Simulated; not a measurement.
# Cr4Co4Si4, r2SCAN: a self-consistent calculation at fixed positions

Program: an electronic-structure code (development build), plane waves with its own PAW datasets. The cell is a known structure type with other elements put in, at an estimated volume. It was generated, and needn't be a real material.

## Input

Lengths are in Å, energies in eV and positions fractional. Keys for the starting density, mixing and convergence are left out.

```yaml
crystal:
  lattice:
    - [5.910115, 0.0, 0.0]
    - [0.0, 3.570132, 0.0]
    - [0.0, 0.0, 6.805924]
  atoms:
    - { symbol: Cr, position: [0.025, 0.25, 0.82161] }
    - { symbol: Cr, position: [0.475, 0.75, 0.32161] }
    - { symbol: Cr, position: [0.525, 0.25, 0.67839] }
    - { symbol: Cr, position: [0.975, 0.75, 0.17839] }
    - { symbol: Co, position: [0.14461, 0.25, 0.4399] }
    - { symbol: Co, position: [0.35539, 0.75, 0.9399] }
    - { symbol: Co, position: [0.64461, 0.25, 0.0601] }
    - { symbol: Co, position: [0.85539, 0.75, 0.5601] }
    - { symbol: Si, position: [0.2666, 0.25, 0.1243] }
    - { symbol: Si, position: [0.2334, 0.75, 0.6243] }
    - { symbol: Si, position: [0.7666, 0.25, 0.3757] }
    - { symbol: Si, position: [0.7334, 0.75, 0.8757] }
kpoints:
  mp_grid: { grid: [3, 5, 3], shift: [0.0, 0.0, 0.0] }
magnetization:
  spin_polarized: false
scf:
  occupations: { method: fermi_dirac }
  lower_state_search: "off"
hamiltonian:
  pseudopotentials: { kind: paw }
  xc: r2scan
basis:
  ecutwfc: 500
```

## Result

- Free energy: -36614.7108 eV per cell, -3051.2259 eV per atom (its zero depends on the PAW datasets)
- Energy extrapolated to zero smearing: -36614.4762 eV per cell
- Valence electrons: 140
- k-points at the start of the run: 12
- Spin: not polarised

Electrons near each atom are the smooth valence density's integral over a sphere (radii in Å: Cr 1.40, Co 1.39, Si 1.40). The spheres may overlap, only waves up to 11 Å⁻¹ are summed, and the values aren't ionic charges.

| Atom | Electrons |
|---|---|
| Cr 1 | 13.47 |
| Cr 2 | 13.47 |
| Cr 3 | 13.47 |
| Cr 4 | 13.47 |
| Co 5 | 17.36 |
| Co 6 | 17.36 |
| Co 7 | 17.36 |
| Co 8 | 17.36 |
| Si 9 | 4.16 |
| Si 10 | 4.16 |
| Si 11 | 4.16 |
| Si 12 | 4.16 |

Long-wave Fourier components of the smooth valence density, as its integral over the cell times exp(-iG·r), in electrons:

| h k l | d, Å | Re | Im |
|---|---|---|---|
| 1 0 1 | 4.462 | -14.6 | 0.00 |
| 1 0 -1 | 4.462 | -14.6 | 0.00 |
| 0 0 2 | 3.403 | 14.1 | 0.00 |
| 0 1 1 | 3.162 | 12.2 | 0.00 |
| 0 1 -1 | 3.162 | -12.2 | 0.00 |
| 2 0 0 | 2.955 | 18.9 | 0.00 |
| 1 0 2 | 2.949 | 27.6 | 0.00 |
| 1 0 -2 | 2.949 | -27.6 | 0.00 |
| 1 1 1 | 2.788 | 30.7 | 0.00 |
| 1 1 -1 | 2.788 | 30.7 | 0.00 |
| 1 -1 1 | 2.788 | -30.7 | 0.00 |
| 1 -1 -1 | 2.788 | -30.7 | 0.00 |
| 2 0 1 | 2.711 | -6.96 | 0.00 |
| 2 0 -1 | 2.711 | 6.96 | 0.00 |

This state isn't known to be the ground state.
